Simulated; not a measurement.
# CuCrS2, HSE06: a self-consistent calculation at fixed positions

Program: an electronic-structure code (development build), plane waves with its own PAW datasets. The cell matches entry 9012112 of the Crystallography Open Database, at 0.963 times its volume per atom.

## Input

Lengths are in Å, energies in eV and positions fractional. Keys for the starting density, mixing and convergence are left out.

```yaml
crystal:
  lattice:
    - [1.71491083, 0.99010323, 6.12853467]
    - [-1.71491083, 0.99010323, 6.12853467]
    - [0.0, -1.98020647, 6.12853467]
  atoms:
    - { symbol: Cu, position: [0.1475, 0.1475, 0.1475], spin: 1.0 }
    - { symbol: Cr, position: [0.0, 0.0, 0.0], spin: -3.0 }
    - { symbol: S, position: [0.2661, 0.2661, 0.2661] }
    - { symbol: S, position: [0.7417, 0.7417, 0.7417] }
kpoints:
  mp_grid: { grid: [6, 6, 6], shift: [0, 0, 0] }
magnetization:
  spin_polarized: true
scf:
  occupations: { method: fermi_dirac }
hamiltonian:
  pseudopotentials: { kind: paw }
  xc: hse06
basis:
  ecutwfc: 420
```

## Result

- Free energy: -11809.0040 eV per cell, -2952.2510 eV per atom (its zero depends on the PAW datasets)
- Energy extrapolated to zero smearing: -11809.0040 eV per cell
- Valence electrons: 45
- k-points at the start of the run: 32
- Spin: collinear
- Total spin moment of the cell: about -3.0 μB

Electrons near each atom are the smooth valence density's integral over a sphere (radii in Å: Cu 1.40, Cr 1.40, S 1.32). The spheres may overlap, only waves up to 11 Å⁻¹ are summed, and the values aren't ionic charges. The spin moments are the program's own, from other spheres that don't overlap.

| Atom | Electrons | Spin moment, μB |
|---|---|---|
| Cu 1 | 18.75 | -0.01 |
| Cr 2 | 13.57 | -2.75 |
| S 3 | 5.63 | 0.08 |
| S 4 | 5.63 | 0.03 |

Long-wave Fourier components of the smooth valence density, as its integral over the cell times exp(-iG·r), in electrons:

| h k l | d, Å | Re | Im |
|---|---|---|---|
| 1 1 1 | 6.128 | -1.83 | -6.37 |
| 2 2 2 | 3.064 | 15.7 | 10.5 |
| 0 0 1 | 2.932 | 17.5 | -11.6 |
| 1 0 0 | 2.932 | 17.5 | -11.6 |
| 0 1 0 | 2.932 | 17.5 | -11.6 |
| 1 0 1 | 2.826 | 0.31 | -13.4 |
| 1 1 0 | 2.826 | 0.31 | -13.4 |
| 0 1 1 | 2.826 | 0.31 | -13.4 |
| 1 1 2 | 2.495 | 0.27 | 6.80 |
| 2 1 1 | 2.495 | 0.27 | 6.80 |
| 1 2 1 | 2.495 | 0.27 | 6.80 |
| 2 1 2 | 2.311 | 5.52 | 12.8 |
| 2 2 1 | 2.311 | 5.52 | 12.8 |
| 1 2 2 | 2.311 | 5.52 | 12.8 |

This state isn't known to be the ground state. A hybrid can settle in a wrong state on a partly filled d or f shell, so these values are doubtful.
